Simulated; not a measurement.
# TbSi2Ag2, PBE: a self-consistent calculation at fixed positions

Program: an electronic-structure code (development build), plane waves with its own PAW datasets. The cell is a crystal's, with a point defect. It was generated, and needn't be a real material.

## Input

Lengths are in Å, energies in eV and positions fractional. Keys for the starting density, mixing and convergence are left out.

```yaml
crystal:
  lattice:
    - [-0.031644, 4.078026, 0.023345]
    - [4.079096, -0.031644, 0.078424]
    - [1.92192, 1.992886, -5.139451]
  symmetry: { detect: false, time_reversal: true }
  atoms:
    - { symbol: Tb, position: [0.007006, 0.998842, 0.981122], spin: 6.0 }
    - { symbol: Si, position: [0.379317, 0.409376, 0.206371] }
    - { symbol: Ag, position: [0.576234, 0.603787, 0.810567] }
    - { symbol: Si, position: [0.759193, 0.253248, 0.504165] }
    - { symbol: Ag, position: [0.228558, 0.761757, 0.480123] }
kpoints:
  mp_grid: { grid: [5, 5, 4], shift: [0.0, 0.5, 0.0] }
magnetization:
  spin_polarized: true
scf:
  occupations: { method: fermi_dirac }
  lower_state_search: "off"
hamiltonian:
  pseudopotentials: { kind: paw }
  xc: pbe
basis:
  ecutwfc: 420
```

## Result

- Free energy: -26396.4677 eV per cell, -5279.2935 eV per atom (its zero depends on the PAW datasets)
- Energy extrapolated to zero smearing: -26396.3489 eV per cell
- Valence electrons: 65
- k-points at the start of the run: 51
- Spin: collinear
- Total spin moment of the cell: about 5.9 μB

Electrons near each atom are the smooth valence density's integral over a sphere (radii in Å: Tb 1.40, Si 1.40, Ag 1.40). The spheres may overlap, only waves up to 11 Å⁻¹ are summed, and the values aren't ionic charges. The spin moments are the program's own, from other spheres that don't overlap.

| Atom | Electrons | Spin moment, μB |
|---|---|---|
| Tb 1 | 16.80 | 5.81 |
| Si 2 | 4.11 | -0.01 |
| Ag 3 | 18.70 | 0.00 |
| Si 4 | 3.37 | -0.01 |
| Ag 5 | 18.39 | 0.00 |

Long-wave Fourier components of the smooth valence density, as its integral over the cell times exp(-iG·r), in electrons:

| h k l | d, Å | Re | Im |
|---|---|---|---|
| 0 0 1 | 5.187 | 3.46 | 12.5 |
| 0 1 0 | 3.845 | 1.41 | 20.7 |
| 1 0 0 | 3.811 | 1.33 | -7.81 |
| 1 0 1 | 3.779 | -3.01 | 4.72 |
| 0 1 1 | 3.745 | 0.35 | -17.2 |
| 1 -1 0 | 2.906 | 11.2 | -0.76 |
| 1 1 1 | 2.860 | 11.2 | -0.50 |
| 0 1 -1 | 2.689 | 11.4 | -1.36 |
| 1 0 -1 | 2.653 | 11.5 | 19.7 |
| 1 0 2 | 2.622 | 18.2 | -17.8 |
| 0 0 2 | 2.594 | 12.7 | 12.5 |
| 0 1 2 | 2.588 | 9.79 | 2.40 |
| 1 -1 1 | 2.556 | 23.6 | 14.5 |
| 1 1 0 | 2.543 | 26.3 | -9.06 |

This state isn't known to be the ground state. An open f shell has many self-consistent states, and a run often ends in a higher one.
